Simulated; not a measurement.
# Mg2Na2Sb2, a composed functional: a self-consistent calculation at fixed positions

Program: an electronic-structure code (development build), plane waves with its own PAW datasets. The cell is a known structure type with other elements put in, at an estimated volume. It was generated, and needn't be a real material.

## Input

Lengths are in Å, energies in eV and positions fractional. Keys for the starting density, mixing and convergence are left out.

```yaml
crystal:
  lattice:
    - [4.521165, 0.0, 0.0]
    - [0.0, 4.521165, 0.0]
    - [0.0, 0.0, 7.706276]
  atoms:
    - { symbol: Mg, position: [0.0, 0.0, 0.0] }
    - { symbol: Mg, position: [0.5, 0.5, 0.0] }
    - { symbol: Na, position: [0.5, 0.0, 0.6456] }
    - { symbol: Na, position: [0.0, 0.5, 0.3544] }
    - { symbol: Sb, position: [0.5, 0.0, 0.2001] }
    - { symbol: Sb, position: [0.0, 0.5, 0.7999] }
kpoints:
  mp_grid: { grid: [3, 3, 1], shift: [0, 0, 0] }
magnetization:
  spin_polarized: false
scf:
  occupations: { method: fermi_dirac, width: 0.1135 }
hamiltonian:
  pseudopotentials: { kind: paw }
  xc:
    exchange: hjs_pbesol
    correlation: pbesol
    exx: { coeff: 0.197, omega: 0.285 }
basis:
  ecutwfc: 420
```

## Result

The hybrid ran on the mesh above. Its free energy and density were then corrected to a 4×4×3 mesh, by adding the change that a PBEsol run showed between the two meshes.

- Free energy: -19645.4779 eV per cell, -3274.2463 eV per atom (its zero depends on the PAW datasets)
- Valence electrons: 68
- k-points at the start of the run: 3
- Spin: not polarised

Electrons near each atom are the smooth valence density's integral over a sphere (radii in Å: Mg 1.40, Na 1.40, Sb 1.40). The spheres may overlap, only waves up to 11 Å⁻¹ are summed, and the values aren't ionic charges.

| Atom | Electrons |
|---|---|
| Mg 1 | 9.12 |
| Mg 2 | 9.12 |
| Na 3 | 8.18 |
| Na 4 | 8.18 |
| Sb 5 | 13.33 |
| Sb 6 | 13.33 |

Long-wave Fourier components of the smooth valence density, as its integral over the cell times exp(-iG·r), in electrons:

| h k l | d, Å | Re | Im |
|---|---|---|---|
| 0 0 1 | 7.706 | 16.8 | 0.00 |
| 0 1 1 | 3.900 | 0.00 | -9.11 |
| 0 1 -1 | 3.900 | 0.00 | 9.11 |
| 1 0 1 | 3.900 | 0.00 | 9.11 |
| 1 0 -1 | 3.900 | 0.00 | -9.11 |
| 0 0 2 | 3.853 | -5.51 | 0.00 |
| 1 1 0 | 3.197 | -17.8 | 0.00 |
| 1 -1 0 | 3.197 | -17.8 | 0.00 |
| 1 1 1 | 2.953 | 16.7 | 0.00 |
| 1 1 -1 | 2.953 | 16.7 | 0.00 |
| 1 -1 1 | 2.953 | 16.7 | 0.00 |
| 1 -1 -1 | 2.953 | 16.7 | 0.00 |
| 0 1 2 | 2.933 | 0.00 | -23.0 |
| 0 1 -2 | 2.933 | 0.00 | 23.0 |

This state isn't known to be the ground state.
